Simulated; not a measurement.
# F6TiRb2Ca, PBE: a self-consistent calculation at fixed positions

Program: an electronic-structure code (development build), plane waves with its own PAW datasets. The cell is a known structure type with other elements put in, then strained and with its atoms displaced. It was generated, and needn't be a real material.

## Input

Lengths are in Å, energies in eV and positions fractional. Keys for the starting density, mixing and convergence are left out.

```yaml
crystal:
  lattice:
    - [-0.032307, 4.215002, 4.238682]
    - [4.298005, -0.047878, 4.254253]
    - [4.301937, 4.234504, -0.05181]
  atoms:
    - { symbol: F, position: [0.79361, 0.243906, 0.197133] }
    - { symbol: F, position: [0.21359, 0.798, 0.199754] }
    - { symbol: F, position: [0.231276, 0.751655, 0.805956] }
    - { symbol: F, position: [0.784646, 0.209757, 0.75362] }
    - { symbol: F, position: [0.21472, 0.232745, 0.745774] }
    - { symbol: F, position: [0.787125, 0.752916, 0.235432] }
    - { symbol: Ti, position: [0.965032, 0.019599, 0.032287] }
    - { symbol: Rb, position: [0.22758, 0.216742, 0.289498] }
    - { symbol: Rb, position: [0.726245, 0.738212, 0.751554] }
    - { symbol: Ca, position: [0.476587, 0.492874, 0.508029] }
kpoints:
  mp_grid: { grid: [4, 4, 4], shift: [0.5, 0.0, 0.0] }
magnetization:
  spin_polarized: true
  magnetic_field: -16.39
scf:
  occupations: { method: fermi_dirac, width: 0.0389 }
hamiltonian:
  pseudopotentials: { kind: paw }
  xc: pbe
basis:
  ecutwfc: 420
```

## Result

- Free energy: -15712.7266 eV per cell, -1571.2727 eV per atom (its zero depends on the PAW datasets)
- Energy extrapolated to zero smearing: -15712.7138 eV per cell
- Valence electrons: 82
- k-points at the start of the run: 32
- Spin: collinear
- Total spin moment of the cell: about -1.7 μB

Electrons near each atom are the smooth valence density's integral over a sphere (radii in Å: F 0.96, Ti 1.40, Rb 1.40, Ca 1.40). The spheres may overlap, only waves up to 11 Å⁻¹ are summed, and the values aren't ionic charges. The spin moments are the program's own, from other spheres that don't overlap.

| Atom | Electrons | Spin moment, μB |
|---|---|---|
| F 1 | 6.85 | -0.01 |
| F 2 | 6.80 | -0.01 |
| F 3 | 6.71 | 0.00 |
| F 4 | 6.74 | -0.01 |
| F 5 | 6.75 | -0.01 |
| F 6 | 6.75 | -0.02 |
| Ti 7 | 12.81 | -0.83 |
| Rb 8 | 7.49 | -0.01 |
| Rb 9 | 7.48 | -0.01 |
| Ca 10 | 8.50 | -0.07 |

Long-wave Fourier components of the smooth valence density, as its integral over the cell times exp(-iG·r), in electrons:

| h k l | d, Å | Re | Im |
|---|---|---|---|
| 0 0 1 | 4.970 | 7.25 | -0.96 |
| 0 1 0 | 4.964 | 7.52 | -1.38 |
| 1 0 0 | 4.939 | 10.1 | 0.72 |
| 1 1 1 | 4.890 | 9.72 | -1.48 |
| 0 1 1 | 4.316 | 17.2 | -0.30 |
| 1 1 0 | 4.272 | 17.5 | -2.58 |
| 1 0 1 | 4.248 | 17.7 | -1.56 |
| 1 0 -1 | 3.049 | 11.2 | 6.26 |
| 1 -1 0 | 3.038 | 11.5 | 3.29 |
| 0 1 -1 | 3.036 | 10.7 | 5.50 |
| 1 2 1 | 3.023 | 10.5 | 2.12 |
| 1 1 2 | 3.018 | 11.8 | -1.89 |
| 2 1 1 | 2.989 | 11.4 | 0.94 |
| 1 -1 -1 | 2.603 | 0.24 | 2.53 |

This state isn't known to be the ground state.
